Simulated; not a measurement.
# Mo2P2O10, PBEsol: a self-consistent calculation at fixed positions

Program: an electronic-structure code (development build), plane waves with its own PAW datasets. The cell is disordered. It was generated, and needn't be a real material.

## Input

Lengths are in Å, energies in eV and positions fractional. Keys for the starting density, mixing and convergence are left out.

```yaml
crystal:
  lattice:
    - [5.274441, -0.861222, -0.469114]
    - [-0.724916, 6.132273, -2.527986]
    - [-0.555827, 0.03905, 5.907481]
  atoms:
    - { symbol: Mo, position: [0.989699, 0.237486, 0.852338] }
    - { symbol: Mo, position: [0.371539, 0.282341, 0.388951] }
    - { symbol: P, position: [0.358747, 0.653296, 0.871184] }
    - { symbol: P, position: [0.945621, 0.493527, 0.471537] }
    - { symbol: O, position: [0.123676, 0.911451, 0.959045] }
    - { symbol: O, position: [0.369363, 0.709675, 0.511218] }
    - { symbol: O, position: [0.307709, 0.84433, 0.261692] }
    - { symbol: O, position: [0.51776, 0.12231, 0.965847] }
    - { symbol: O, position: [0.735492, 0.780702, 0.757675] }
    - { symbol: O, position: [0.534261, 0.603623, 0.228103] }
    - { symbol: O, position: [0.911368, 0.702682, 0.090791] }
    - { symbol: O, position: [0.880608, 0.827951, 0.480559] }
    - { symbol: O, position: [0.575164, 0.392659, 0.880514] }
    - { symbol: O, position: [0.275544, 5.7e-05, 0.61136] }
kpoints:
  mp_grid: { grid: [4, 3, 4], shift: [0.0, 0.0, 0.5] }
magnetization:
  spin_polarized: false
scf:
  occupations: { method: fermi_dirac, width: 0.0368 }
  lower_state_search: "off"
hamiltonian:
  pseudopotentials: { kind: paw }
  xc: pbesol
basis:
  ecutwfc: 420
```

## Result

- Free energy: -16837.1508 eV per cell, -1202.6536 eV per atom (its zero depends on the PAW datasets)
- Energy extrapolated to zero smearing: -16837.1163 eV per cell
- Valence electrons: 98
- k-points at the start of the run: 24
- Spin: not polarised

Electrons near each atom are the smooth valence density's integral over a sphere (radii in Å: Mo 1.40, P 1.39, O 0.95). The spheres may overlap, only waves up to 11 Å⁻¹ are summed, and the values aren't ionic charges.

| Atom | Electrons |
|---|---|
| Mo 1 | 11.81 |
| Mo 2 | 11.87 |
| P 3 | 3.97 |
| P 4 | 3.89 |
| O 5 | 5.25 |
| O 6 | 5.27 |
| O 7 | 5.24 |
| O 8 | 5.22 |
| O 9 | 5.22 |
| O 10 | 5.24 |
| O 11 | 5.15 |
| O 12 | 5.20 |
| O 13 | 5.26 |
| O 14 | 5.22 |

Long-wave Fourier components of the smooth valence density, as its integral over the cell times exp(-iG·r), in electrons:

| h k l | d, Å | Re | Im |
|---|---|---|---|
| 0 1 0 | 5.912 | 1.96 | 4.35 |
| 0 0 1 | 5.303 | 1.90 | 4.71 |
| 0 1 -1 | 5.163 | -5.51 | -11.4 |
| 1 0 0 | 5.013 | -5.52 | -10.4 |
| 1 -1 0 | 4.596 | 11.7 | -11.1 |
| 1 0 -1 | 4.310 | 13.6 | -0.68 |
| 1 1 -1 | 3.607 | -0.34 | -4.36 |
| 1 -1 1 | 3.586 | -11.6 | -2.77 |
| 1 -1 -1 | 3.370 | 2.57 | -1.18 |
| 1 1 0 | 3.343 | 2.14 | -4.70 |
| 0 1 1 | 3.318 | 7.79 | 0.78 |
| 0 2 -1 | 3.216 | 2.64 | -6.48 |
| 1 0 1 | 3.213 | -1.24 | 16.8 |
| 1 -2 0 | 2.986 | -6.10 | -8.00 |

This state isn't known to be the ground state.
